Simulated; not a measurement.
# Cu2O6V2, r2SCAN: a self-consistent calculation at fixed positions

Program: an electronic-structure code (development build), plane waves with its own PAW datasets. The cell is strained, with displaced atoms. It was generated, and needn't be a real material.

## Input

Lengths are in Å, energies in eV and positions fractional. Keys for the starting density, mixing and convergence are left out.

```yaml
crystal:
  lattice:
    - [2.524833, 4.403198, 0.008768]
    - [-2.587852, 4.439581, -0.009786]
    - [0.038547, -2.948148, 4.828138]
  atoms:
    - { symbol: Cu, position: [0.130982, 0.129711, 0.457384] }
    - { symbol: Cu, position: [0.829306, 0.864886, 0.576997] }
    - { symbol: O, position: [0.475651, 0.691024, 0.234417] }
    - { symbol: O, position: [0.046917, 0.458209, 0.21248] }
    - { symbol: O, position: [0.73634, 0.073445, 0.226582] }
    - { symbol: O, position: [0.565113, 0.265551, 0.749099] }
    - { symbol: O, position: [0.941874, 0.544973, 0.755691] }
    - { symbol: O, position: [0.297853, 0.907006, 0.784428] }
    - { symbol: V, position: [0.356154, 0.356631, 0.029393] }
    - { symbol: V, position: [0.673976, 0.618729, 0.949706] }
kpoints:
  mp_grid: { grid: [4, 4, 4], shift: [0.0, 0.5, 0.5] }
magnetization:
  spin_polarized: false
scf:
  occupations: { method: fermi_dirac }
  lower_state_search: "off"
hamiltonian:
  pseudopotentials: { kind: paw }
  xc: r2scan
basis:
  ecutwfc: 500
```

## Result

- Free energy: -22510.0619 eV per cell, -2251.0062 eV per atom (its zero depends on the PAW datasets)
- Energy extrapolated to zero smearing: -22510.0255 eV per cell
- Valence electrons: 100
- k-points at the start of the run: 32
- Spin: not polarised

Electrons near each atom are the smooth valence density's integral over a sphere (radii in Å: Cu 1.40, O 0.95, V 1.40). The spheres may overlap, only waves up to 11 Å⁻¹ are summed, and the values aren't ionic charges.

| Atom | Electrons |
|---|---|
| Cu 1 | 18.48 |
| Cu 2 | 18.60 |
| O 3 | 5.70 |
| O 4 | 5.66 |
| O 5 | 5.64 |
| O 6 | 5.73 |
| O 7 | 5.72 |
| O 8 | 5.66 |
| V 9 | 12.92 |
| V 10 | 13.24 |

Long-wave Fourier components of the smooth valence density, as its integral over the cell times exp(-iG·r), in electrons:

| h k l | d, Å | Re | Im |
|---|---|---|---|
| 0 0 1 | 4.828 | -7.04 | 4.78 |
| 0 1 0 | 4.249 | 5.17 | -0.35 |
| 1 1 -1 | 4.229 | 6.11 | 5.06 |
| 1 0 0 | 4.216 | 6.19 | 5.21 |
| 0 1 -1 | 3.804 | -22.0 | -1.87 |
| 1 1 0 | 3.773 | -12.8 | -1.21 |
| 1 0 -1 | 3.749 | -16.5 | -0.79 |
| 1 0 1 | 2.804 | -31.5 | -1.20 |
| 1 1 -2 | 2.801 | -33.0 | -7.73 |
| 0 1 1 | 2.801 | -36.2 | 1.62 |
| 1 2 -1 | 2.569 | 29.9 | 6.28 |
| 1 -1 0 | 2.556 | 28.4 | 1.13 |
| 2 1 -1 | 2.538 | 26.8 | 8.72 |
| 0 1 -2 | 2.435 | 0.04 | -2.09 |

This state isn't known to be the ground state.
